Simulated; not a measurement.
# RbHg4Ge3, revPBE: a self-consistent calculation at fixed positions

Program: an electronic-structure code (development build), plane waves with its own PAW datasets. The cell is a known structure type with other elements put in, at an estimated volume. It was generated, and needn't be a real material.

## Input

Lengths are in Å, energies in eV and positions fractional. Keys for the starting density, mixing and convergence are left out.

```yaml
crystal:
  lattice:
    - [4.515383, 0.0, 0.0]
    - [-2.257692, 3.91044, 0.0]
    - [-2.257692, 1.30348, 12.42591]
  atoms:
    - { symbol: Rb, position: [0.5, 0.5, 0.5] }
    - { symbol: Hg, position: [0.08647, 0.91353, 0.25941] }
    - { symbol: Hg, position: [0.91353, 0.08647, 0.74059] }
    - { symbol: Hg, position: [0.30242, 0.69758, 0.90726] }
    - { symbol: Hg, position: [0.69758, 0.30242, 0.09274] }
    - { symbol: Ge, position: [0.231, 0.769, 0.693] }
    - { symbol: Ge, position: [0.769, 0.231, 0.307] }
    - { symbol: Ge, position: [0.0, 0.0, 0.0] }
kpoints:
  mp_grid: { grid: [5, 5, 2], shift: [0.5, 0.5, 0.5] }
magnetization:
  spin_polarized: false
scf:
  occupations: { method: fermi_dirac }
  lower_state_search: "off"
hamiltonian:
  pseudopotentials: { kind: paw }
  xc: revpbe
basis:
  ecutwfc: 420
```

## Result

- Free energy: -71463.5143 eV per cell, -8932.9393 eV per atom (its zero depends on the PAW datasets)
- Energy extrapolated to zero smearing: -71463.4448 eV per cell
- Valence electrons: 131
- k-points at the start of the run: 15
- Spin: not polarised

Electrons near each atom are the smooth valence density's integral over a sphere (radii in Å: Rb 1.40, Hg 1.40, Ge 1.40). The spheres may overlap, only waves up to 11 Å⁻¹ are summed, and the values aren't ionic charges.

| Atom | Electrons |
|---|---|
| Rb 1 | 7.48 |
| Hg 2 | 18.65 |
| Hg 3 | 18.65 |
| Hg 4 | 18.57 |
| Hg 5 | 18.57 |
| Ge 6 | 12.86 |
| Ge 7 | 12.86 |
| Ge 8 | 12.66 |

Long-wave Fourier components of the smooth valence density, as its integral over the cell times exp(-iG·r), in electrons:

| h k l | d, Å | Re | Im |
|---|---|---|---|
| 0 0 1 | 12.426 | 25.7 | 0.00 |
| 0 0 2 | 6.213 | -20.6 | 0.00 |
| 0 0 3 | 4.142 | 25.5 | 0.00 |
| 1 0 0 | 3.889 | 23.9 | 0.00 |
| 1 -1 -1 | 3.889 | 23.9 | 0.00 |
| 0 1 0 | 3.889 | 23.9 | 0.00 |
| 1 0 -1 | 3.827 | -14.6 | 0.00 |
| 1 -1 0 | 3.827 | -14.6 | 0.00 |
| 0 1 1 | 3.827 | -14.6 | 0.00 |
| 1 0 1 | 3.606 | 25.4 | 0.00 |
| 1 -1 -2 | 3.606 | 25.4 | 0.00 |
| 0 1 -1 | 3.606 | 25.4 | 0.00 |
| 0 1 2 | 3.463 | -35.8 | 0.00 |
| 1 0 -2 | 3.463 | -35.8 | 0.00 |

This state isn't known to be the ground state.
